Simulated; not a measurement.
# Se4Ga2, PBE: a self-consistent calculation at fixed positions

Program: an electronic-structure code (development build), plane waves with its own PAW datasets. The cell is a crystal's, with a point defect. It was generated, and needn't be a real material.

## Input

Lengths are in Å, energies in eV and positions fractional. Keys for the starting density, mixing and convergence are left out.

```yaml
crystal:
  lattice:
    - [0.013507, 5.911054, 0.109308]
    - [5.787433, 0.013507, 0.043838]
    - [2.859517, 2.860167, -5.178581]
  atoms:
    - { symbol: Se, position: [0.402924, 0.400499, 0.720796] }
    - { symbol: Se, position: [0.638993, 0.127028, 0.252852] }
    - { symbol: Se, position: [0.909093, 0.922161, 0.685883] }
    - { symbol: Se, position: [0.150592, 0.562678, 0.294775] }
    - { symbol: Ga, position: [0.732466, 0.241495, 0.462348] }
    - { symbol: Ga, position: [0.501999, 0.500199, 0.000825] }
kpoints:
  mp_grid: { grid: [4, 4, 4], shift: [0.5, 0.5, 0.5] }
magnetization:
  spin_polarized: false
scf:
  occupations: { method: gaussian, width: 0.1265 }
  lower_state_search: "off"
hamiltonian:
  pseudopotentials: { kind: paw }
  xc: pbe
basis:
  ecutwfc: 420
```

## Result

- Free energy: -29442.2770 eV per cell, -4907.0462 eV per atom (its zero depends on the PAW datasets)
- Energy extrapolated to zero smearing: -29442.2431 eV per cell
- Valence electrons: 90
- k-points at the start of the run: 32
- Spin: not polarised

Electrons near each atom are the smooth valence density's integral over a sphere (radii in Å: Se 1.40, Ga 1.40). The spheres may overlap, only waves up to 11 Å⁻¹ are summed, and the values aren't ionic charges.

| Atom | Electrons |
|---|---|
| Se 1 | 14.88 |
| Se 2 | 15.26 |
| Se 3 | 14.82 |
| Se 4 | 14.87 |
| Ga 5 | 12.58 |
| Ga 6 | 12.06 |

Long-wave Fourier components of the smooth valence density, as its integral over the cell times exp(-iG·r), in electrons:

| h k l | d, Å | Re | Im |
|---|---|---|---|
| 0 0 1 | 5.252 | -11.8 | -3.48 |
| 1 0 0 | 5.235 | -12.9 | 10.2 |
| 0 1 0 | 5.101 | -12.5 | -17.3 |
| 1 0 1 | 5.068 | -11.1 | -8.12 |
| 0 1 1 | 5.036 | -16.4 | 11.1 |
| 1 1 1 | 4.143 | 0.95 | -3.13 |
| 1 -1 0 | 4.125 | 1.91 | 7.83 |
| 1 1 0 | 3.313 | 26.9 | 45.1 |
| 1 -1 -1 | 3.269 | 9.15 | -46.2 |
| 1 -1 1 | 3.220 | 20.6 | 42.7 |
| 1 1 2 | 3.195 | 15.2 | -38.6 |
| 1 0 -1 | 3.063 | -14.4 | -8.35 |
| 0 1 -1 | 3.016 | -4.63 | 4.73 |
| 0 1 2 | 2.976 | -2.44 | -9.65 |

This state isn't known to be the ground state.
